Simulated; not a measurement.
# Ni3Se2Pb2, HSE06: a self-consistent calculation at fixed positions

Program: an electronic-structure code (development build), plane waves with its own PAW datasets. The cell matches entry 8104159 of the Crystallography Open Database, at 0.977 times its volume per atom.

## Input

Lengths are in Å, energies in eV and positions fractional. Keys for the starting density, mixing and convergence are left out.

```yaml
crystal:
  lattice:
    - [2.786506, 4.826365, 0.0]
    - [-2.786506, 4.826365, 0.0]
    - [0.0, -3.217576, 4.72496]
  atoms:
    - { symbol: Ni, position: [0.0, 0.0, 0.5] }
    - { symbol: Ni, position: [0.5, 0.0, 0.5] }
    - { symbol: Ni, position: [0.0, 0.5, 0.5] }
    - { symbol: Se, position: [0.2809, 0.2809, 0.8427] }
    - { symbol: Se, position: [0.7191, 0.7191, 0.1573] }
    - { symbol: Pb, position: [0.5, 0.5, 0.5] }
    - { symbol: Pb, position: [0.0, 0.0, 0.0] }
kpoints:
  mp_grid: { grid: [2, 2, 2], shift: [0, 0, 0] }
magnetization:
  spin_polarized: false
scf:
  occupations: { method: fermi_dirac }
hamiltonian:
  pseudopotentials: { kind: paw }
  xc: hse06
basis:
  ecutwfc: 420
```

## Result

The hybrid ran on the mesh above. Its free energy and density were then corrected to a 4×4×4 mesh, by adding the change that a PBE run showed between the two meshes.

- Free energy: -52276.4746 eV per cell, -7468.0678 eV per atom (its zero depends on the PAW datasets)
- Valence electrons: 114
- k-points at the start of the run: 4
- Spin: not polarised

Electrons near each atom are the smooth valence density's integral over a sphere (radii in Å: Ni 1.38, Se 1.40, Pb 1.40). The spheres may overlap, only waves up to 11 Å⁻¹ are summed, and the values aren't ionic charges.

| Atom | Electrons |
|---|---|
| Ni 1 | 17.83 |
| Ni 2 | 17.83 |
| Ni 3 | 17.83 |
| Se 4 | 15.23 |
| Se 5 | 15.23 |
| Pb 6 | 11.98 |
| Pb 7 | 11.89 |

Long-wave Fourier components of the smooth valence density, as its integral over the cell times exp(-iG·r), in electrons:

| h k l | d, Å | Re | Im |
|---|---|---|---|
| 0 0 1 | 4.725 | -33.1 | 0.00 |
| 1 1 -1 | 4.569 | 10.7 | 0.00 |
| 0 1 0 | 4.569 | 10.7 | 0.00 |
| 1 0 0 | 4.569 | 10.7 | 0.00 |
| 1 1 0 | 3.989 | -19.7 | 0.00 |
| 0 1 -1 | 3.989 | -19.7 | 0.00 |
| 1 0 -1 | 3.989 | -19.7 | 0.00 |
| 1 1 -2 | 2.856 | 15.8 | 0.00 |
| 0 1 1 | 2.856 | 15.8 | 0.00 |
| 1 0 1 | 2.856 | 15.8 | 0.00 |
| 1 2 -1 | 2.787 | 21.2 | 0.00 |
| 2 1 -1 | 2.787 | 21.2 | 0.00 |
| 1 -1 0 | 2.787 | 21.2 | 0.00 |
| 1 1 1 | 2.445 | -3.42 | 0.00 |

This state isn't known to be the ground state.
